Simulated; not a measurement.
# ReF6Rb2, PBE: a self-consistent calculation at fixed positions

Program: an electronic-structure code (development build), plane waves with its own PAW datasets. The cell matches entry 2242481 of the Crystallography Open Database, at 1.049 times its volume per atom.

## Input

Lengths are in Å, energies in eV and positions fractional. Keys for the starting density, mixing and convergence are left out.

```yaml
crystal:
  lattice:
    - [3.04441, 5.273069, 0.0]
    - [-3.04441, 5.273069, 0.0]
    - [0.0, 0.0, 4.793449]
  atoms:
    - { symbol: Re, position: [0.0, 0.0, 0.0] }
    - { symbol: F, position: [0.3151, 0.8425, 0.2231] }
    - { symbol: F, position: [0.8424, 0.3151, 0.2231] }
    - { symbol: F, position: [0.8425, 0.8424, 0.2231] }
    - { symbol: F, position: [0.1576, 0.1575, 0.7769] }
    - { symbol: F, position: [0.1575, 0.6849, 0.7769] }
    - { symbol: F, position: [0.6849, 0.1576, 0.7769] }
    - { symbol: Rb, position: [0.3333, 0.3334, 0.2971] }
    - { symbol: Rb, position: [0.6667, 0.6666, 0.7029] }
kpoints:
  mp_grid: { grid: [4, 4, 4], shift: [0.0, 0.0, 0.0] }
magnetization:
  spin_polarized: false
scf:
  occupations: { method: fermi_dirac }
  lower_state_search: "off"
hamiltonian:
  pseudopotentials: { kind: paw }
  xc: pbe
basis:
  ecutwfc: 420
```

## Result

- Free energy: -22257.7780 eV per cell, -2473.0864 eV per atom (its zero depends on the PAW datasets)
- Energy extrapolated to zero smearing: -22257.5765 eV per cell
- Valence electrons: 75
- k-points at the start of the run: 24
- Spin: not polarised

Electrons near each atom are the smooth valence density's integral over a sphere (radii in Å: Re 1.40, F 0.96, Rb 1.40). The spheres may overlap, only waves up to 11 Å⁻¹ are summed, and the values aren't ionic charges.

| Atom | Electrons |
|---|---|
| Re 1 | 14.04 |
| F 2 | 6.71 |
| F 3 | 6.71 |
| F 4 | 6.71 |
| F 5 | 6.71 |
| F 6 | 6.71 |
| F 7 | 6.71 |
| Rb 8 | 7.44 |
| Rb 9 | 7.44 |

Long-wave Fourier components of the smooth valence density, as its integral over the cell times exp(-iG·r), in electrons:

| h k l | d, Å | Re | Im |
|---|---|---|---|
| 0 1 0 | 5.273 | 14.3 | 0.00 |
| 1 0 0 | 5.273 | 14.3 | 0.00 |
| 1 1 0 | 5.273 | 14.3 | 0.00 |
| 0 0 1 | 4.793 | 14.1 | 0.00 |
| 0 1 1 | 3.547 | 12.6 | 0.00 |
| 0 1 -1 | 3.547 | 11.7 | 0.00 |
| 1 0 1 | 3.547 | 12.6 | 0.00 |
| 1 0 -1 | 3.547 | 11.7 | 0.00 |
| 1 1 1 | 3.547 | 11.7 | 0.00 |
| 1 1 -1 | 3.547 | 12.6 | 0.00 |
| 1 2 0 | 3.044 | 5.96 | -0.01 |
| 1 -1 0 | 3.044 | 5.96 | -0.01 |
| 2 1 0 | 3.044 | 5.96 | 0.01 |
| 0 2 0 | 2.636 | -11.5 | 0.00 |

This state isn't known to be the ground state.
